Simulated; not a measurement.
# Mg2Sb2Na2, BLYP: a self-consistent calculation at fixed positions

Program: an electronic-structure code (development build), plane waves with its own PAW datasets. The cell is a crystal's, with a point defect. It was generated, and needn't be a real material.

## Input

Lengths are in Å, energies in eV and positions fractional. Keys for the starting density, mixing and convergence are left out.

```yaml
crystal:
  lattice:
    - [4.553089, -0.011709, -0.027264]
    - [-0.011709, 4.52936, 0.016552]
    - [-0.044766, 0.027178, 7.608424]
  atoms:
    - { symbol: Mg, position: [0.982347, 0.999048, 0.017628] }
    - { symbol: Sb, position: [0.515555, 0.486454, 0.982494] }
    - { symbol: Na, position: [0.515103, 0.985324, 0.623176] }
    - { symbol: Na, position: [0.016514, 0.478317, 0.390479] }
    - { symbol: Mg, position: [0.536214, 0.019084, 0.271018] }
    - { symbol: Sb, position: [0.006441, 0.463981, 0.777196] }
kpoints:
  mp_grid: { grid: [4, 4, 3], shift: [0.0, 0.5, 0.5] }
magnetization:
  spin_polarized: false
scf:
  occupations: { method: gaussian, width: 0.0328 }
  lower_state_search: "off"
hamiltonian:
  pseudopotentials: { kind: paw }
  xc: blyp
basis:
  ecutwfc: 420
```

## Result

- Free energy: -19834.5833 eV per cell, -3305.7639 eV per atom (its zero depends on the PAW datasets)
- Energy extrapolated to zero smearing: -19834.5833 eV per cell
- Valence electrons: 68
- k-points at the start of the run: 24
- Spin: not polarised

Electrons near each atom are the smooth valence density's integral over a sphere (radii in Å: Mg 1.40, Sb 1.40, Na 1.40). The spheres may overlap, only waves up to 11 Å⁻¹ are summed, and the values aren't ionic charges.

| Atom | Electrons |
|---|---|
| Mg 1 | 8.94 |
| Sb 2 | 13.22 |
| Na 3 | 8.30 |
| Na 4 | 8.28 |
| Mg 5 | 8.94 |
| Sb 6 | 13.32 |

Long-wave Fourier components of the smooth valence density, as the integral over the cell of the density times exp(-iG·r), in electrons:

| h k l | d, Å | Re | Im |
|---|---|---|---|
| 0 0 1 | 7.608 | 11.3 | 5.18 |
| 1 0 0 | 4.553 | 0.26 | 3.41 |
| 0 1 0 | 4.529 | -6.19 | -4.89 |
| 1 0 -1 | 3.927 | -1.67 | -4.90 |
| 0 1 1 | 3.904 | -4.77 | -11.4 |
| 1 0 1 | 3.886 | 0.81 | 8.25 |
| 0 1 -1 | 3.880 | -5.62 | 9.67 |
| 0 0 2 | 3.804 | 1.94 | 5.98 |
| 1 -1 0 | 3.219 | -13.2 | 5.24 |
| 1 1 0 | 3.203 | -13.1 | 1.28 |
| 1 -1 -1 | 2.979 | 25.9 | -0.84 |
| 1 1 -1 | 2.955 | 21.0 | 2.48 |
| 1 -1 1 | 2.950 | 23.5 | -4.36 |
| 1 1 1 | 2.949 | 28.9 | -1.97 |

This state isn't known to be the ground state.
